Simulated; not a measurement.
# Pb2La2Se2O2, r2SCAN0: a self-consistent calculation at fixed positions

Program: an electronic-structure code (development build), plane waves with its own PAW datasets. The cell is a known structure type with other elements put in, at an estimated volume. It was generated, and needn't be a real material.

## Input

Lengths are in Å, energies in eV and positions fractional. Keys for the starting density, mixing and convergence are left out.

```yaml
crystal:
  lattice:
    - [4.371525, 0.0, 0.0]
    - [0.0, 4.371525, 0.0]
    - [0.0, 0.0, 9.455952]
  atoms:
    - { symbol: Pb, position: [0.25, 0.75, 0.5] }
    - { symbol: Pb, position: [0.75, 0.25, 0.5] }
    - { symbol: La, position: [0.25, 0.25, 0.1398] }
    - { symbol: La, position: [0.75, 0.75, 0.8602] }
    - { symbol: Se, position: [0.25, 0.25, 0.6698] }
    - { symbol: Se, position: [0.75, 0.75, 0.3302] }
    - { symbol: O, position: [0.25, 0.75, 0.0] }
    - { symbol: O, position: [0.75, 0.25, 0.0] }
kpoints:
  mp_grid: { grid: [3, 3, 1], shift: [0, 0, 0] }
magnetization:
  spin_polarized: false
scf:
  occupations: { method: fermi_dirac, width: 0.1066 }
hamiltonian:
  pseudopotentials: { kind: paw }
  xc: r2scan0
basis:
  ecutwfc: 500
```

## Result

The hybrid ran on the mesh above. Its free energy and density were then corrected to a 4×4×2 mesh, by adding the change that an r2SCAN run showed between the two meshes.

- Free energy: -48463.2626 eV per cell, -6057.9078 eV per atom (its zero depends on the PAW datasets)
- Valence electrons: 94
- k-points at the start of the run: 3
- Spin: not polarised

Electrons near each atom are the smooth valence density's integral over a sphere (radii in Å: Pb 1.40, La 1.40, Se 1.40, O 0.95). The spheres may overlap, only waves up to 11 Å⁻¹ are summed, and the values aren't ionic charges.

| Atom | Electrons |
|---|---|
| Pb 1 | 12.23 |
| Pb 2 | 12.23 |
| La 3 | 8.01 |
| La 4 | 8.01 |
| Se 5 | 15.28 |
| Se 6 | 15.28 |
| O 7 | 5.65 |
| O 8 | 5.65 |

Long-wave Fourier components of the smooth valence density, as its integral over the cell times exp(-iG·r), in electrons:

| h k l | d, Å | Re | Im |
|---|---|---|---|
| 0 0 1 | 9.456 | -16.5 | 0.00 |
| 0 0 2 | 4.728 | 15.3 | 0.00 |
| 0 1 1 | 3.968 | 13.4 | 0.00 |
| 0 1 -1 | 3.968 | -13.4 | 0.00 |
| 1 0 1 | 3.968 | 13.4 | 0.00 |
| 1 0 -1 | 3.968 | -13.4 | 0.00 |
| 0 1 2 | 3.210 | -27.9 | 0.00 |
| 0 1 -2 | 3.210 | 27.9 | 0.00 |
| 1 0 2 | 3.210 | -27.9 | 0.00 |
| 1 0 -2 | 3.210 | 27.9 | 0.00 |
| 0 0 3 | 3.152 | 8.82 | 0.00 |
| 1 1 0 | 3.091 | -5.86 | 0.00 |
| 1 -1 0 | 3.091 | 5.86 | 0.00 |
| 1 1 1 | 2.938 | 0.03 | 0.00 |

This state isn't known to be the ground state.
